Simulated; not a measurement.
# Cu4Sb2, a composed functional: a self-consistent calculation at fixed positions

Program: an electronic-structure code (development build), plane waves with its own PAW datasets. The cell is strained, with displaced atoms. It was generated, and needn't be a real material.

## Input

Lengths are in Å, energies in eV and positions fractional. Keys for the starting density, mixing and convergence are left out.

```yaml
crystal:
  lattice:
    - [3.955722, 0.027555, 0.036003]
    - [0.027555, 4.074546, 0.023277]
    - [0.054933, 0.035516, 6.02702]
  atoms:
    - { symbol: Cu, position: [0.979215, 0.994226, 0.000608], spin: 1.0 }
    - { symbol: Cu, position: [0.556211, 0.569115, 0.983298], spin: 1.0 }
    - { symbol: Cu, position: [0.004, 0.467929, 0.27506], spin: 1.0 }
    - { symbol: Cu, position: [0.446564, 0.006196, 0.703633], spin: 1.0 }
    - { symbol: Sb, position: [0.047062, 0.432024, 0.706064], spin: 0.0 }
    - { symbol: Sb, position: [0.515607, 0.964308, 0.300471], spin: 0.0 }
kpoints:
  mp_grid: { grid: [3, 3, 2], shift: [0, 0, 0] }
magnetization:
  spin_polarized: true
scf:
  occupations: { method: fermi_dirac, width: 0.0883 }
hamiltonian:
  pseudopotentials: { kind: paw }
  xc:
    exchange: hjs_pbesol
    correlation: pbesol
    exx: { coeff: 0.272, omega: 0.238 }
basis:
  ecutwfc: 420
```

## Result

The hybrid ran on the mesh above. Its free energy and density were then corrected to a 5×5×3 mesh, by adding the change that a PBEsol run showed between the two meshes.

- Free energy: -39266.0711 eV per cell, -6544.3452 eV per atom (its zero depends on the PAW datasets)
- Valence electrons: 106
- k-points at the start of the run: 10
- Spin: collinear, with every site's spin moment under 0.01 μB

Electrons near each atom are the smooth valence density's integral over a sphere (radii in Å: Cu 1.40, Sb 1.40). The spheres may overlap, only waves up to 11 Å⁻¹ are summed, and the values aren't ionic charges.

| Atom | Electrons |
|---|---|
| Cu 1 | 18.78 |
| Cu 2 | 18.76 |
| Cu 3 | 18.59 |
| Cu 4 | 18.84 |
| Sb 5 | 13.28 |
| Sb 6 | 13.22 |

Long-wave Fourier components of the smooth valence density, as its integral over the cell times exp(-iG·r), in electrons:

| h k l | d, Å | Re | Im |
|---|---|---|---|
| 0 0 1 | 6.026 | 19.9 | 1.41 |
| 0 1 0 | 4.074 | 2.53 | 1.46 |
| 1 0 0 | 3.955 | 1.35 | -0.10 |
| 0 1 1 | 3.393 | 1.72 | 18.6 |
| 0 1 -1 | 3.357 | -3.84 | -2.50 |
| 1 0 1 | 3.334 | 10.6 | -3.26 |
| 1 0 -1 | 3.279 | -4.35 | 21.7 |
| 0 0 2 | 3.013 | -11.9 | 0.01 |
| 1 1 0 | 2.857 | -20.4 | -16.7 |
| 1 -1 0 | 2.819 | -13.0 | 8.65 |
| 1 1 1 | 2.603 | 35.9 | -3.63 |
| 1 1 -1 | 2.561 | 30.5 | -6.82 |
| 1 -1 1 | 2.558 | 41.3 | 4.94 |
| 1 -1 -1 | 2.548 | 31.1 | -2.52 |

This state isn't known to be the ground state.
